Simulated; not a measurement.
# In8Ge4, PBE: a self-consistent calculation at fixed positions

Program: an electronic-structure code (development build), plane waves with its own PAW datasets. The cell is a known structure type with other elements put in, then strained and with its atoms displaced. It was generated, and needn't be a real material.

## Input

Lengths are in Å, energies in eV and positions fractional. Keys for the starting density, mixing and convergence are left out.

```yaml
crystal:
  lattice:
    - [7.12399, 0.001103, -0.012103]
    - [0.000814, 5.183157, 0.029578]
    - [-0.01662, 0.055012, 9.550046]
  atoms:
    - { symbol: In, position: [0.047639, 0.215453, 0.697082] }
    - { symbol: In, position: [0.461654, 0.752778, 0.210615] }
    - { symbol: In, position: [0.524774, 0.244958, 0.790687] }
    - { symbol: In, position: [0.968139, 0.743298, 0.297785] }
    - { symbol: Ge, position: [0.24081, 0.213076, 0.373576] }
    - { symbol: Ge, position: [0.254831, 0.745508, 0.887443] }
    - { symbol: Ge, position: [0.743739, 0.270281, 0.121244] }
    - { symbol: Ge, position: [0.762658, 0.703585, 0.621408] }
    - { symbol: In, position: [0.140587, 0.236562, 0.056023] }
    - { symbol: In, position: [0.330486, 0.756333, 0.535619] }
    - { symbol: In, position: [0.665675, 0.291741, 0.420457] }
    - { symbol: In, position: [0.819783, 0.762945, 0.934417] }
kpoints:
  mp_grid: { grid: [3, 4, 2], shift: [0.0, 0.0, 0.0] }
magnetization:
  spin_polarized: false
scf:
  occupations: { method: fermi_dirac }
  lower_state_search: "off"
hamiltonian:
  pseudopotentials: { kind: paw }
  xc: pbe
basis:
  ecutwfc: 420
```

## Result

- Free energy: -61960.2190 eV per cell, -5163.3516 eV per atom (its zero depends on the PAW datasets)
- Energy extrapolated to zero smearing: -61960.0989 eV per cell
- Valence electrons: 160
- k-points at the start of the run: 14
- Spin: not polarised

Electrons near each atom are the smooth valence density's integral over a sphere (radii in Å: In 1.40, Ge 1.40). The spheres may overlap, only waves up to 11 Å⁻¹ are summed, and the values aren't ionic charges.

| Atom | Electrons |
|---|---|
| In 1 | 11.25 |
| In 2 | 11.27 |
| In 3 | 11.26 |
| In 4 | 11.27 |
| Ge 5 | 12.59 |
| Ge 6 | 12.51 |
| Ge 7 | 12.59 |
| Ge 8 | 12.54 |
| In 9 | 11.32 |
| In 10 | 11.30 |
| In 11 | 11.32 |
| In 12 | 11.31 |

Long-wave Fourier components of the smooth valence density, as its integral over the cell times exp(-iG·r), in electrons:

| h k l | d, Å | Re | Im |
|---|---|---|---|
| 0 0 1 | 9.550 | -0.68 | -3.44 |
| 1 0 0 | 7.124 | 1.40 | -0.70 |
| 1 0 -1 | 5.720 | 7.02 | 0.97 |
| 1 0 1 | 5.701 | 6.92 | 2.33 |
| 0 1 0 | 5.183 | -0.81 | 0.49 |
| 0 0 2 | 4.775 | -2.12 | 4.49 |
| 0 1 1 | 4.577 | -5.42 | -0.47 |
| 0 1 -1 | 4.534 | 9.78 | -1.45 |
| 1 1 0 | 4.192 | 3.12 | -11.1 |
| 1 -1 0 | 4.190 | 2.79 | -8.97 |
| 1 0 -2 | 3.973 | -16.6 | 1.65 |
| 1 0 2 | 3.960 | 20.5 | -5.49 |
| 1 -1 -1 | 3.853 | -5.38 | 1.67 |
| 1 1 1 | 3.849 | 0.89 | 1.06 |

This state isn't known to be the ground state.
